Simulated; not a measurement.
# TeClS3Co3, r2SCAN: a self-consistent calculation at fixed positions

Program: an electronic-structure code (development build), plane waves with its own PAW datasets. The cell is a known structure type with other elements put in, then strained and with its atoms displaced. It was generated, and needn't be a real material.

## Input

Lengths are in Å, energies in eV and positions fractional. Keys for the starting density, mixing and convergence are left out.

```yaml
crystal:
  lattice:
    - [3.512629, 2.027387, 3.375088]
    - [-3.488629, 2.033217, 3.346037]
    - [0.017048, -4.094237, 3.381177]
  atoms:
    - { symbol: Te, position: [0.24451, 0.212576, 0.245553] }
    - { symbol: Cl, position: [0.577568, 0.542792, 0.578997] }
    - { symbol: S, position: [0.941834, 0.465034, 0.969722] }
    - { symbol: S, position: [0.989646, 0.95951, 0.473564] }
    - { symbol: S, position: [0.432259, 0.960462, 0.964507] }
    - { symbol: Co, position: [0.770728, 0.160983, 0.79009] }
    - { symbol: Co, position: [0.773124, 0.757486, 0.216612] }
    - { symbol: Co, position: [0.161967, 0.748785, 0.769592] }
kpoints:
  mp_grid: { grid: [4, 4, 4], shift: [0.0, 0.5, 0.0] }
magnetization:
  spin_polarized: true
scf:
  occupations: { method: fermi_dirac, width: 0.0233 }
hamiltonian:
  pseudopotentials: { kind: paw }
  xc: r2scan
basis:
  ecutwfc: 500
```

## Result

- Free energy: -26190.3714 eV per cell, -3273.7964 eV per atom (its zero depends on the PAW datasets)
- Energy extrapolated to zero smearing: -26190.3708 eV per cell
- Valence electrons: 92
- k-points at the start of the run: 32
- Spin: collinear
- Total spin moment of the cell: about -2.0 μB

Electrons near each atom are the smooth valence density's integral over a sphere (radii in Å: Te 1.40, Cl 1.28, S 1.32, Co 1.39). The spheres may overlap, only waves up to 11 Å⁻¹ are summed, and the values aren't ionic charges. The spin moments are the program's own, from other spheres that don't overlap.

| Atom | Electrons | Spin moment, μB |
|---|---|---|
| Te 1 | 14.48 | 0.00 |
| Cl 2 | 6.34 | -0.03 |
| S 3 | 5.70 | -0.02 |
| S 4 | 5.96 | -0.01 |
| S 5 | 5.73 | -0.02 |
| Co 6 | 16.77 | -1.71 |
| Co 7 | 16.69 | 1.56 |
| Co 8 | 17.02 | -1.63 |

Long-wave Fourier components of the smooth valence density, as its integral over the cell times exp(-iG·r), in electrons:

| h k l | d, Å | Re | Im |
|---|---|---|---|
| 0 0 1 | 5.253 | 8.68 | 5.78 |
| 1 0 0 | 5.214 | 12.3 | 6.92 |
| 0 1 0 | 5.187 | 10.6 | 7.65 |
| 1 0 1 | 3.906 | 1.80 | 6.36 |
| 1 1 0 | 3.884 | 1.06 | 6.71 |
| 0 1 1 | 3.876 | 2.42 | 0.83 |
| 0 1 -1 | 3.530 | 2.19 | -1.85 |
| 1 0 -1 | 3.525 | 1.76 | -1.79 |
| 1 -1 0 | 3.501 | 2.68 | -4.51 |
| 1 1 1 | 3.367 | -19.4 | 45.8 |
| 1 1 -1 | 2.925 | 2.64 | -41.1 |
| 1 -1 1 | 2.921 | -14.9 | -39.4 |
| 1 -1 -1 | 2.905 | -7.15 | 41.7 |
| 0 0 2 | 2.626 | -33.4 | 3.12 |

This state isn't known to be the ground state.
